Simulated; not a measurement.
# Cu2Sc2O4, PBE +U: a self-consistent calculation at fixed positions

Program: an electronic-structure code (development build), plane waves with its own PAW datasets. The cell matches entry 4000159 of the Crystallography Open Database, at 1.014 times its volume per atom.

## Input

Lengths are in Å, energies in eV and positions fractional. Keys for the starting density, mixing and convergence are left out.

```yaml
crystal:
  lattice:
    - [3.23122821, 0.0, 0.0]
    - [-1.6156141, 2.79832158, 0.0]
    - [0.0, 0.0, 11.45958841]
  atoms:
    - { symbol: Cu, position: [0.3333, 0.6667, 0.25] }
    - { symbol: Cu, position: [0.6666, 0.3333, 0.75] }
    - { symbol: Sc, position: [0.0, 0.0, 0.0] }
    - { symbol: Sc, position: [0.0, 0.0, 0.5] }
    - { symbol: O, position: [0.3333, 0.6667, 0.08945] }
    - { symbol: O, position: [0.6666, 0.3333, 0.58945] }
    - { symbol: O, position: [0.3333, 0.6667, 0.41055] }
    - { symbol: O, position: [0.6667, 0.3334, 0.91055] }
kpoints:
  mp_grid: { grid: [6, 6, 2], shift: [0.0, 0.0, 0.0] }
magnetization:
  spin_polarized: true
scf:
  occupations: { method: fermi_dirac }
hamiltonian:
  pseudopotentials: { kind: paw }
  xc: pbe
  hubbard:
    projectors: all-electron-ortho-atomic
    sites: [{ species: Cu, l: d, u_eff: 5.2 }]
basis:
  ecutwfc: 420
```

## Result

- Free energy: -19799.4084 eV per cell, -2474.9261 eV per atom (its zero depends on the PAW datasets)
- Energy extrapolated to zero smearing: -19799.4084 eV per cell
- Valence electrons: 84
- k-points at the start of the run: 40
- Spin: collinear, with every site's spin moment under 0.01 μB

Electrons near each atom are the smooth valence density's integral over a sphere (radii in Å: Cu 1.40, Sc 1.40, O 0.95). The spheres may overlap, only waves up to 11 Å⁻¹ are summed, and the values aren't ionic charges.

| Atom | Electrons |
|---|---|
| Cu 1 | 19.00 |
| Cu 2 | 19.00 |
| Sc 3 | 9.92 |
| Sc 4 | 9.92 |
| O 5 | 5.76 |
| O 6 | 5.76 |
| O 7 | 5.76 |
| O 8 | 5.76 |

Long-wave Fourier components of the smooth valence density, as its integral over the cell times exp(-iG·r), in electrons:

| h k l | d, Å | Re | Im |
|---|---|---|---|
| 0 0 2 | 5.730 | -7.13 | 0.00 |
| 0 0 4 | 2.865 | 29.9 | 0.00 |
| 1 0 0 | 2.798 | -10.9 | -0.01 |
| 1 -1 0 | 2.798 | -10.9 | -0.01 |
| 0 1 0 | 2.798 | -10.9 | 0.00 |
| 1 0 1 | 2.718 | -31.8 | -0.01 |
| 1 0 -1 | 2.718 | 31.8 | 0.01 |
| 1 -1 1 | 2.718 | 31.8 | 0.01 |
| 1 -1 -1 | 2.718 | -31.8 | -0.01 |
| 0 1 1 | 2.718 | 31.8 | 0.00 |
| 0 1 -1 | 2.718 | -31.8 | 0.00 |
| 1 0 2 | 2.514 | 20.6 | 0.01 |
| 1 0 -2 | 2.514 | 20.6 | 0.00 |
| 1 -1 2 | 2.514 | 20.6 | 0.00 |

This state isn't known to be the ground state.
